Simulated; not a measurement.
# Sc4Ce3BrSi4, r2SCAN: a self-consistent calculation at fixed positions

Program: an electronic-structure code (development build), plane waves with its own PAW datasets. The cell is a crystal's, with a point defect. It was generated, and needn't be a real material.

## Input

Lengths are in Å, energies in eV and positions fractional. Keys for the starting density, mixing and convergence are left out.

```yaml
crystal:
  lattice:
    - [-0.173101, 8.395374, -0.082219]
    - [4.392439, -0.08655, 0.017527]
    - [2.207298, -2.0666, -8.09785]
  atoms:
    - { symbol: Sc, position: [0.249081, 0.988242, 0.007278] }
    - { symbol: Sc, position: [0.749592, 0.005448, 0.008982] }
    - { symbol: Sc, position: [0.997621, 0.512167, 0.996507] }
    - { symbol: Sc, position: [0.493084, 0.500671, 0.999109] }
    - { symbol: Ce, position: [0.84642, 0.321018, 0.351599], spin: 1.0 }
    - { symbol: Br, position: [0.337317, 0.323651, 0.352617] }
    - { symbol: Ce, position: [0.653891, 0.679992, 0.649416], spin: 1.0 }
    - { symbol: Ce, position: [0.162112, 0.664645, 0.656654], spin: 1.0 }
    - { symbol: Si, position: [0.93358, 0.133646, 0.741086] }
    - { symbol: Si, position: [0.427889, 0.13469, 0.742962] }
    - { symbol: Si, position: [0.559977, 0.889235, 0.254446] }
    - { symbol: Si, position: [0.067659, 0.870087, 0.241511] }
kpoints:
  mp_grid: { grid: [3, 4, 3], shift: [0.0, 0.0, 0.0] }
magnetization:
  spin_polarized: true
scf:
  occupations: { method: fermi_dirac }
hamiltonian:
  pseudopotentials: { kind: paw }
  xc: r2scan
basis:
  ecutwfc: 500
```

## Result

- Free energy: -33685.4734 eV per cell, -2807.1228 eV per atom (its zero depends on the PAW datasets)
- Energy extrapolated to zero smearing: -33685.3002 eV per cell
- Valence electrons: 103
- k-points at the start of the run: 19
- Spin: collinear
- Total spin moment of the cell: about 3.5 μB

Electrons near each atom are the smooth valence density's integral over a sphere (radii in Å: Sc 1.40, Ce 1.40, Br 1.40, Si 1.40). The spheres may overlap, only waves up to 11 Å⁻¹ are summed, and the values aren't ionic charges. The spin moments are the program's own, from other spheres that don't overlap.

| Atom | Electrons | Spin moment, μB |
|---|---|---|
| Sc 1 | 9.52 | 0.04 |
| Sc 2 | 9.48 | 0.02 |
| Sc 3 | 9.49 | 0.09 |
| Sc 4 | 9.46 | 0.01 |
| Ce 5 | 9.29 | 0.98 |
| Br 6 | 5.99 | -0.02 |
| Ce 7 | 9.28 | 0.99 |
| Ce 8 | 9.29 | 0.97 |
| Si 9 | 3.30 | -0.04 |
| Si 10 | 3.26 | -0.02 |
| Si 11 | 3.17 | -0.03 |
| Si 12 | 3.23 | -0.04 |

Long-wave Fourier components of the smooth valence density, as its integral over the cell times exp(-iG·r), in electrons:

| h k l | d, Å | Re | Im |
|---|---|---|---|
| 1 0 0 | 8.160 | 2.23 | 2.39 |
| 0 0 1 | 8.126 | 18.1 | 2.94 |
| 1 0 -1 | 6.574 | -3.63 | -0.29 |
| 1 0 1 | 5.186 | 1.90 | -3.49 |
| 0 1 0 | 4.246 | -5.60 | 2.81 |
| 0 1 1 | 4.230 | -5.64 | -2.49 |
| 2 0 0 | 4.080 | -4.39 | -1.21 |
| 0 0 2 | 4.063 | 14.6 | -3.72 |
| 2 0 -1 | 4.043 | -6.67 | 1.67 |
| 1 0 -2 | 4.030 | 0.86 | -1.90 |
| 1 -1 -1 | 3.919 | 0.63 | -3.44 |
| 1 1 0 | 3.800 | 1.44 | -1.00 |
| 1 -1 0 | 3.734 | -3.20 | 1.02 |
| 1 1 1 | 3.611 | -0.87 | 0.99 |

This state isn't known to be the ground state. An open f shell has many self-consistent states, and a run often ends in a higher one.
